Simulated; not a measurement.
# SnSiF5B, r2SCAN: a self-consistent calculation at fixed positions

Program: an electronic-structure code (development build), plane waves with its own PAW datasets. The cell is a crystal's, with a point defect. It was generated, and needn't be a real material.

## Input

Lengths are in Å, energies in eV and positions fractional. Keys for the starting density, mixing and convergence are left out.

```yaml
crystal:
  lattice:
    - [2.59729, 4.722048, -0.113044]
    - [-2.605639, 4.726868, -0.17305]
    - [0.055047, -3.293505, 4.615696]
  atoms:
    - { symbol: Sn, position: [0.99587, 0.99173, 0.993731] }
    - { symbol: Si, position: [0.465629, 0.524853, 0.495892] }
    - { symbol: F, position: [0.435374, 0.810415, 0.269479] }
    - { symbol: F, position: [0.031779, 0.426084, 0.249004] }
    - { symbol: F, position: [0.789653, 0.04854, 0.265106] }
    - { symbol: B, position: [0.565456, 0.193285, 0.74139] }
    - { symbol: F, position: [0.969964, 0.569734, 0.741826] }
    - { symbol: F, position: [0.192589, 0.967732, 0.735508] }
kpoints:
  mp_grid: { grid: [4, 4, 4], shift: [0.0, 0.0, 0.0] }
magnetization:
  spin_polarized: false
scf:
  occupations: { method: tetrahedron }
  lower_state_search: "off"
hamiltonian:
  pseudopotentials: { kind: paw }
  xc: r2scan
basis:
  ecutwfc: 500
```

## Result

- Free energy: -10877.8885 eV per cell, -1359.7361 eV per atom (its zero depends on the PAW datasets)
- Valence electrons: 56
- k-points at the start of the run: 36
- Spin: not polarised

Electrons near each atom are the smooth valence density's integral over a sphere (radii in Å: Sn 1.40, Si 1.40, F 0.96, B 1.15). The spheres may overlap, only waves up to 11 Å⁻¹ are summed, and the values aren't ionic charges.

| Atom | Electrons |
|---|---|
| Sn 1 | 12.63 |
| Si 2 | 2.67 |
| F 3 | 6.68 |
| F 4 | 6.72 |
| F 5 | 6.70 |
| B 6 | 2.30 |
| F 7 | 6.74 |
| F 8 | 6.70 |

Long-wave Fourier components of the smooth valence density, as its integral over the cell times exp(-iG·r), in electrons:

| h k l | d, Å | Re | Im |
|---|---|---|---|
| 1 1 -1 | 4.543 | 8.77 | 0.85 |
| 0 0 1 | 4.513 | 6.02 | -3.92 |
| 1 0 0 | 4.304 | 16.9 | -1.53 |
| 0 1 0 | 4.255 | 11.9 | 3.98 |
| 0 1 -1 | 3.871 | 11.1 | 0.79 |
| 1 0 -1 | 3.796 | 4.99 | -4.22 |
| 1 1 0 | 3.763 | 5.89 | -3.46 |
| 1 1 -2 | 2.835 | 13.0 | 3.36 |
| 1 0 1 | 2.704 | 13.5 | 5.33 |
| 1 2 -1 | 2.692 | -5.42 | 5.00 |
| 2 1 -1 | 2.691 | -3.54 | -1.83 |
| 0 1 1 | 2.654 | 5.74 | -1.49 |
| 1 -1 0 | 2.601 | -3.93 | 3.29 |
| 1 2 -2 | 2.381 | -11.3 | 1.29 |

This state isn't known to be the ground state.
